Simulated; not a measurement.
# Ge4Ca8, PBE: a self-consistent calculation at fixed positions

Program: an electronic-structure code (development build), plane waves with its own PAW datasets. The cell is strained, with displaced atoms. It was generated, and needn't be a real material.

## Input

Lengths are in Å, energies in eV and positions fractional. Keys for the starting density, mixing and convergence are left out.

```yaml
crystal:
  lattice:
    - [2.849626, 4.959964, -7.433881]
    - [-2.849825, 4.948011, -0.008026]
    - [2.852557, 4.937521, 7.420079]
  atoms:
    - { symbol: Ge, position: [0.024223, 0.331593, 0.296936] }
    - { symbol: Ge, position: [0.527112, 0.329855, 0.802377] }
    - { symbol: Ge, position: [0.442984, 0.655664, 0.222312] }
    - { symbol: Ge, position: [0.939359, 0.68578, 0.715654] }
    - { symbol: Ca, position: [0.48036, 0.005704, 0.50698] }
    - { symbol: Ca, position: [0.972959, 0.006967, 0.014251] }
    - { symbol: Ca, position: [0.23348, 0.993871, 0.760573] }
    - { symbol: Ca, position: [0.728786, 0.006982, 0.263217] }
    - { symbol: Ca, position: [0.269107, 0.339827, 0.065527] }
    - { symbol: Ca, position: [0.762932, 0.338712, 0.557537] }
    - { symbol: Ca, position: [0.180944, 0.681347, 0.473086] }
    - { symbol: Ca, position: [0.678877, 0.675034, 0.970222] }
kpoints:
  mp_grid: { grid: [3, 4, 3], shift: [0.0, 0.5, 0.0] }
magnetization:
  spin_polarized: false
scf:
  occupations: { method: fermi_dirac }
  lower_state_search: "off"
hamiltonian:
  pseudopotentials: { kind: paw }
  xc: pbe
basis:
  ecutwfc: 420
```

## Result

- Free energy: -31719.1304 eV per cell, -2643.2609 eV per atom (its zero depends on the PAW datasets)
- Energy extrapolated to zero smearing: -31719.0816 eV per cell
- Valence electrons: 136
- k-points at the start of the run: 18
- Spin: not polarised

Electrons near each atom are the smooth valence density's integral over a sphere (radii in Å: Ge 1.40, Ca 1.40). The spheres may overlap, only waves up to 11 Å⁻¹ are summed, and the values aren't ionic charges.

| Atom | Electrons |
|---|---|
| Ge 1 | 12.62 |
| Ge 2 | 12.62 |
| Ge 3 | 12.62 |
| Ge 4 | 12.61 |
| Ca 5 | 8.32 |
| Ca 6 | 8.31 |
| Ca 7 | 8.30 |
| Ca 8 | 8.31 |
| Ca 9 | 8.32 |
| Ca 10 | 8.33 |
| Ca 11 | 8.32 |
| Ca 12 | 8.34 |

Long-wave Fourier components of the smooth valence density, as its integral over the cell times exp(-iG·r), in electrons:

| h k l | d, Å | Re | Im |
|---|---|---|---|
| 1 0 0 | 8.231 | -0.84 | 0.90 |
| 0 0 1 | 8.223 | -0.49 | -0.90 |
| 1 0 -1 | 7.427 | 0.94 | 0.55 |
| 1 1 0 | 5.335 | 2.34 | 1.90 |
| 0 1 1 | 5.325 | -2.84 | 0.95 |
| 1 1 1 | 4.948 | -9.81 | 0.07 |
| 1 0 1 | 4.941 | -9.64 | -0.26 |
| 0 1 0 | 4.939 | -7.68 | 0.17 |
| 2 0 -1 | 4.429 | 0.19 | 1.27 |
| 1 0 -2 | 4.425 | 0.43 | 2.61 |
| 2 1 0 | 4.124 | -15.3 | -0.94 |
| 1 1 -1 | 4.116 | 15.2 | 0.64 |
| 2 0 0 | 4.116 | 15.7 | 0.94 |
| 0 1 2 | 4.112 | 14.7 | 1.38 |

This state isn't known to be the ground state.
